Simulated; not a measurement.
# NbF6Mg, PBE with spin-orbit coupling: a self-consistent calculation at fixed positions

Program: an electronic-structure code (development build), plane waves with its own PAW datasets. The cell is a known structure type with other elements put in, then strained and with its atoms displaced. It was generated, and needn't be a real material.

## Input

Lengths are in Å, energies in eV and positions fractional. Keys for the starting density, mixing and convergence are left out.

```yaml
crystal:
  lattice:
    - [5.199954, 0.003636, -0.00177]
    - [-2.596829, 4.48855, 0.005239]
    - [-0.003622, -2.98925, 4.461367]
  atoms:
    - { symbol: Nb, position: [0.01809, 0.031256, 0.023876], spin: 1, spin_axis: [-0.00067, -0.55663, 0.83076] }
    - { symbol: F, position: [0.230374, 0.90014, 0.74767] }
    - { symbol: F, position: [0.832112, 0.094266, 0.753286] }
    - { symbol: F, position: [0.640035, 0.505365, 0.749485] }
    - { symbol: F, position: [0.744682, 0.082139, 0.238822] }
    - { symbol: F, position: [0.159044, 0.891414, 0.250632] }
    - { symbol: F, position: [0.368774, 0.48268, 0.234641] }
    - { symbol: Mg, position: [0.500634, 0.025745, 0.509302] }
kpoints:
  mp_grid: { grid: [4, 5, 4], shift: [0.5, 0.0, 0.0] }
magnetization:
  noncollinear: true
  spin_orbit: true
scf:
  occupations: { method: gaussian, width: 0.0288 }
hamiltonian:
  pseudopotentials: { kind: paw_fr }
  xc: pbe
basis:
  ecutwfc: 420
```

## Result

- Free energy: -11335.3980 eV per cell, -1416.9247 eV per atom (its zero depends on the PAW datasets)
- Energy extrapolated to zero smearing: -11335.3980 eV per cell
- Valence electrons: 65
- k-points at the start of the run: 80
- Spin: spinor wavefunctions
- Total spin moment of the cell: about (-0.3, 0.5, 0.7) μB

Electrons near each atom are the smooth valence density's integral over a sphere (radii in Å: Nb 1.40, F 0.96, Mg 1.40). The spheres may overlap, only waves up to 11 Å⁻¹ are summed, and the values aren't ionic charges. The spin moments are the program's own, under a smooth weight round each atom that overlaps its neighbours', so an atom can show some of a neighbour's spin and they needn't add up to the total.

| Atom | Electrons | Spin moment (x, y, z), μB |
|---|---|---|
| Nb 1 | 12.38 | -0.22, 0.30, 0.44 |
| F 2 | 6.80 | -0.04, 0.02, 0.06 |
| F 3 | 6.78 | -0.03, 0.05, 0.06 |
| F 4 | 6.77 | 0.00, 0.03, 0.02 |
| F 5 | 6.81 | -0.04, 0.02, 0.05 |
| F 6 | 6.80 | -0.03, 0.05, 0.07 |
| F 7 | 6.82 | -0.01, 0.05, 0.05 |
| Mg 8 | 10.26 | 0.00, 0.00, 0.01 |

Long-wave Fourier components of the smooth valence density, as its integral over the cell times exp(-iG·r), in electrons:

| h k l | d, Å | Re | Im |
|---|---|---|---|
| 0 0 1 | 4.464 | 1.91 | -0.72 |
| 1 0 0 | 4.269 | -0.36 | -0.47 |
| 1 -1 0 | 4.265 | 2.29 | -1.31 |
| 0 1 -1 | 4.255 | 0.84 | 0.14 |
| 1 0 -1 | 3.736 | 22.8 | 0.07 |
| 0 1 0 | 3.733 | 23.2 | -2.27 |
| 1 -1 1 | 3.731 | 22.6 | 1.16 |
| 1 -1 -1 | 2.688 | 6.60 | 3.76 |
| 1 0 1 | 2.687 | 5.83 | -1.12 |
| 0 1 -2 | 2.682 | 6.17 | -0.68 |
| 2 -1 0 | 2.600 | -5.07 | -0.18 |
| 1 1 -1 | 2.596 | 0.50 | -1.79 |
| 1 -2 1 | 2.593 | 1.91 | 3.43 |
| 0 1 1 | 2.302 | -1.96 | -0.69 |

This state isn't known to be the ground state.
